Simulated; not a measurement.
# P2Ba3O8, r2SCAN: a self-consistent calculation at fixed positions

Program: an electronic-structure code (development build), plane waves with its own PAW datasets. The cell is disordered. It was generated, and needn't be a real material.

## Input

Lengths are in Å, energies in eV and positions fractional. Keys for the starting density, mixing and convergence are left out.

```yaml
crystal:
  lattice:
    - [5.610068, 0.435072, -0.722665]
    - [-0.010293, 6.140736, -0.730564]
    - [0.826274, -1.038593, 6.307834]
  atoms:
    - { symbol: P, position: [0.565161, 0.870709, 0.312436] }
    - { symbol: P, position: [0.712739, 0.342409, 0.798133] }
    - { symbol: Ba, position: [0.937513, 0.160741, 0.363112] }
    - { symbol: Ba, position: [0.705407, 0.849529, 0.760755] }
    - { symbol: Ba, position: [0.391749, 0.437397, 0.228851] }
    - { symbol: O, position: [0.290022, 0.28997, 0.800589] }
    - { symbol: O, position: [0.396732, 0.143593, 0.527546] }
    - { symbol: O, position: [0.991129, 0.428531, 0.994243] }
    - { symbol: O, position: [0.7273, 0.615366, 0.060972] }
    - { symbol: O, position: [0.096719, 0.071209, 0.733215] }
    - { symbol: O, position: [0.413583, 0.509161, 0.718527] }
    - { symbol: O, position: [0.00283, 0.726471, 0.109723] }
    - { symbol: O, position: [0.210997, 0.845057, 0.50221] }
kpoints:
  mp_grid: { grid: [3, 3, 3], shift: [0.5, 0.0, 0.5] }
magnetization:
  spin_polarized: false
scf:
  occupations: { method: methfessel_paxton, width: 0.0237 }
  lower_state_search: "off"
hamiltonian:
  pseudopotentials: { kind: paw }
  xc: r2scan
basis:
  ecutwfc: 500
```

## Result

- Free energy: -23941.0300 eV per cell, -1841.6177 eV per atom (its zero depends on the PAW datasets)
- Energy extrapolated to zero smearing: -23941.0298 eV per cell
- Valence electrons: 88
- k-points at the start of the run: 14
- Spin: not polarised

Electrons near each atom are the smooth valence density's integral over a sphere (radii in Å: P 1.39, Ba 1.40, O 0.95). The spheres may overlap, only waves up to 11 Å⁻¹ are summed, and the values aren't ionic charges.

| Atom | Electrons |
|---|---|
| P 1 | 4.53 |
| P 2 | 4.57 |
| Ba 3 | 7.43 |
| Ba 4 | 7.39 |
| Ba 5 | 7.42 |
| O 6 | 5.35 |
| O 7 | 5.51 |
| O 8 | 5.48 |
| O 9 | 5.58 |
| O 10 | 5.42 |
| O 11 | 5.48 |
| O 12 | 5.42 |
| O 13 | 5.40 |

Long-wave Fourier components of the smooth valence density, as the integral over the cell of the density times exp(-iG·r), in electrons:

| h k l | d, Å | Re | Im |
|---|---|---|---|
| 0 0 1 | 6.195 | 0.20 | 6.56 |
| 0 1 0 | 5.920 | -3.23 | -3.61 |
| 1 0 0 | 5.650 | 0.38 | -4.49 |
| 0 1 -1 | 5.029 | -25.4 | 1.41 |
| 1 1 0 | 4.285 | -3.23 | -0.18 |
| 1 0 1 | 4.206 | 12.1 | 7.08 |
| 1 0 -1 | 4.144 | 4.11 | 15.2 |
| 1 -1 0 | 3.914 | 15.0 | -1.77 |
| 1 1 -1 | 3.883 | -12.4 | 3.69 |
| 0 1 1 | 3.789 | -11.1 | 7.37 |
| 1 -1 1 | 3.642 | 1.40 | 8.38 |
| 1 1 1 | 3.249 | -8.18 | -0.24 |
| 0 1 -2 | 3.121 | -9.17 | -0.02 |
| 0 0 2 | 3.098 | -5.13 | -3.25 |

This state isn't known to be the ground state.
